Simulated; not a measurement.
# Ti2Cr4, r2SCAN +U with spin-orbit coupling: a self-consistent calculation at fixed positions

Program: an electronic-structure code (development build), plane waves with its own PAW datasets. The cell is a known structure type with other elements put in, at an estimated volume. It was generated, and needn't be a real material.

## Input

Lengths are in Å, energies in eV and positions fractional. Keys for the starting density, mixing and convergence are left out.

```yaml
crystal:
  lattice:
    - [2.668853, 0.0, 3.701352]
    - [4.00328, 3.984507, -1.850676]
    - [1.334427, 3.984507, 1.850676]
  atoms:
    - { symbol: Ti, position: [0.0, 0.0, 0.0], spin: 1, spin_axis: [0.29063, 0.8678, 0.40306] }
    - { symbol: Ti, position: [0.5, 0.5, 0.5], spin: -1, spin_axis: [0.29063, 0.8678, 0.40306] }
    - { symbol: Cr, position: [0.166, 0.5, 0.168], spin: 3, spin_axis: [0.29063, 0.8678, 0.40306] }
    - { symbol: Cr, position: [0.666, 0.0, 0.668], spin: -3, spin_axis: [0.29063, 0.8678, 0.40306] }
    - { symbol: Cr, position: [0.334, 0.0, 0.332], spin: 3, spin_axis: [0.29063, 0.8678, 0.40306] }
    - { symbol: Cr, position: [0.834, 0.5, 0.832], spin: -3, spin_axis: [0.29063, 0.8678, 0.40306] }
kpoints:
  mp_grid: { grid: [5, 4, 6], shift: [0.5, 0.5, 0.5] }
magnetization:
  noncollinear: true
  spin_orbit: true
scf:
  occupations: { method: fermi_dirac }
hamiltonian:
  pseudopotentials: { kind: paw_fr }
  xc: r2scan
  hubbard:
    projectors: all-electron-ortho-atomic
    sites:
      - { species: Cr, l: d, u_eff: 4.68 }
      - { species: Ti, l: d, u_eff: 4.5 }
basis:
  ecutwfc: 500
```

## Result

- Free energy: -18513.4917 eV per cell, -3085.5820 eV per atom (its zero depends on the PAW datasets)
- Energy extrapolated to zero smearing: -18513.4625 eV per cell
- Valence electrons: 80
- k-points at the start of the run: 60
- Spin: spinor wavefunctions
- Total spin moment of the cell: about (0.0, 0.0, 0.0) μB

Electrons near each atom are the smooth valence density's integral over a sphere (radii in Å: Ti 1.40, Cr 1.40). The spheres may overlap, only waves up to 11 Å⁻¹ are summed, and the values aren't ionic charges. The spin moments are the program's own, under a smooth weight round each atom that overlaps its neighbours', so an atom can show some of a neighbour's spin and they needn't add up to the total.

| Atom | Electrons | Spin moment (x, y, z), μB |
|---|---|---|
| Ti 1 | 11.45 | 0.46, 1.39, 0.64 |
| Ti 2 | 11.45 | -0.46, -1.39, -0.64 |
| Cr 3 | 13.72 | 1.05, 3.12, 1.45 |
| Cr 4 | 13.72 | -1.05, -3.12, -1.45 |
| Cr 5 | 13.72 | 1.07, 3.19, 1.48 |
| Cr 6 | 13.72 | -1.07, -3.19, -1.48 |

Eigenvalues of the Hubbard occupation matrices (spin and orbital together):

- Ti 1 3d: 0.06 0.07 0.09 0.11 0.12 0.12 0.15 0.76 0.77 0.88
- Ti 2 3d: 0.06 0.07 0.09 0.11 0.12 0.12 0.15 0.76 0.77 0.88
- Cr 3 3d: 0.04 0.06 0.08 0.08 0.09 0.90 0.94 0.94 0.95 0.96
- Cr 4 3d: 0.04 0.06 0.08 0.08 0.09 0.90 0.94 0.94 0.95 0.96
- Cr 5 3d: 0.05 0.06 0.07 0.07 0.09 0.92 0.92 0.94 0.95 0.96
- Cr 6 3d: 0.05 0.06 0.07 0.07 0.09 0.92 0.92 0.94 0.95 0.96

Long-wave Fourier components of the smooth valence density, as its integral over the cell times exp(-iG·r), in electrons:

| h k l | d, Å | Re | Im |
|---|---|---|---|
| 0 1 1 | 3.985 | -3.84 | -0.07 |
| 1 0 1 | 3.357 | -4.39 | 0.00 |
| 1 -1 0 | 3.357 | -4.39 | 0.01 |
| 1 2 1 | 2.531 | -4.14 | -0.10 |
| 1 1 0 | 2.531 | -4.13 | 0.10 |
| 0 2 0 | 2.165 | 39.8 | 0.00 |
| 2 1 1 | 2.165 | 39.7 | 0.00 |
| 1 1 2 | 2.158 | 39.8 | 0.02 |
| 1 -2 -1 | 2.158 | 39.8 | -0.02 |
| 0 2 2 | 1.992 | -3.75 | 0.09 |
| 0 3 1 | 1.902 | -3.34 | 0.05 |
| 2 2 2 | 1.902 | -3.16 | -0.06 |
| 0 1 -1 | 1.902 | -3.34 | -0.04 |
| 2 0 0 | 1.902 | -3.16 | 0.06 |

This state isn't known to be the ground state.
